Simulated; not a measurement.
# InLi2Au, ωPBEh: a self-consistent calculation at fixed positions

Program: an electronic-structure code (development build), plane waves with its own PAW datasets. The cell is strained, with displaced atoms. It was generated, and needn't be a real material.

## Input

Lengths are in Å, energies in eV and positions fractional. Keys for the starting density, mixing and convergence are left out.

```yaml
crystal:
  lattice:
    - [0.000572, 3.22026, 3.231962]
    - [3.221836, -0.001752, 3.234285]
    - [3.226526, 3.227272, -0.006441]
  atoms:
    - { symbol: In, position: [0.00257, 0.99185, 0.979246] }
    - { symbol: Li, position: [0.236754, 0.24507, 0.257241] }
    - { symbol: Au, position: [0.729142, 0.755489, 0.752641] }
    - { symbol: Li, position: [0.48654, 0.514106, 0.507916] }
kpoints:
  mp_grid: { grid: [3, 3, 3], shift: [0, 0, 0] }
magnetization:
  spin_polarized: false
scf:
  occupations: { method: fermi_dirac }
hamiltonian:
  pseudopotentials: { kind: paw }
  xc: wpbeh
basis:
  ecutwfc: 420
```

## Result

The hybrid ran on the mesh above. Its free energy and density were then corrected to a 5×5×5 mesh, by adding the change that a PBE run showed between the two meshes.

- Free energy: -19151.0990 eV per cell, -4787.7748 eV per atom (its zero depends on the PAW datasets)
- Valence electrons: 38
- k-points at the start of the run: 14
- Spin: not polarised

Electrons near each atom are the smooth valence density's integral over a sphere (radii in Å: In 1.40, Li 1.40, Au 1.40). The spheres may overlap, only waves up to 11 Å⁻¹ are summed, and the values aren't ionic charges.

| Atom | Electrons |
|---|---|
| In 1 | 11.57 |
| Li 2 | 2.74 |
| Au 3 | 17.93 |
| Li 4 | 2.77 |

Long-wave Fourier components of the smooth valence density, as its integral over the cell times exp(-iG·r), in electrons:

| h k l | d, Å | Re | Im |
|---|---|---|---|
| 0 0 1 | 3.735 | 6.89 | 13.0 |
| 0 1 0 | 3.727 | 7.36 | 12.4 |
| 1 1 1 | 3.725 | 7.65 | -10.1 |
| 1 0 0 | 3.724 | 5.18 | 11.3 |
| 1 1 0 | 3.236 | -4.36 | -1.15 |
| 1 0 1 | 3.225 | -4.38 | -0.51 |
| 0 1 1 | 3.224 | -4.55 | 1.85 |
| 0 1 -1 | 2.287 | 17.4 | -0.54 |
| 1 0 -1 | 2.285 | 17.2 | 0.85 |
| 1 2 1 | 2.283 | 17.2 | 1.54 |
| 1 1 2 | 2.282 | 17.1 | 2.06 |
| 2 1 1 | 2.281 | 17.1 | 2.92 |
| 1 -1 0 | 2.278 | 17.2 | 1.39 |
| 1 1 -1 | 1.953 | 2.56 | 4.73 |

This state isn't known to be the ground state.
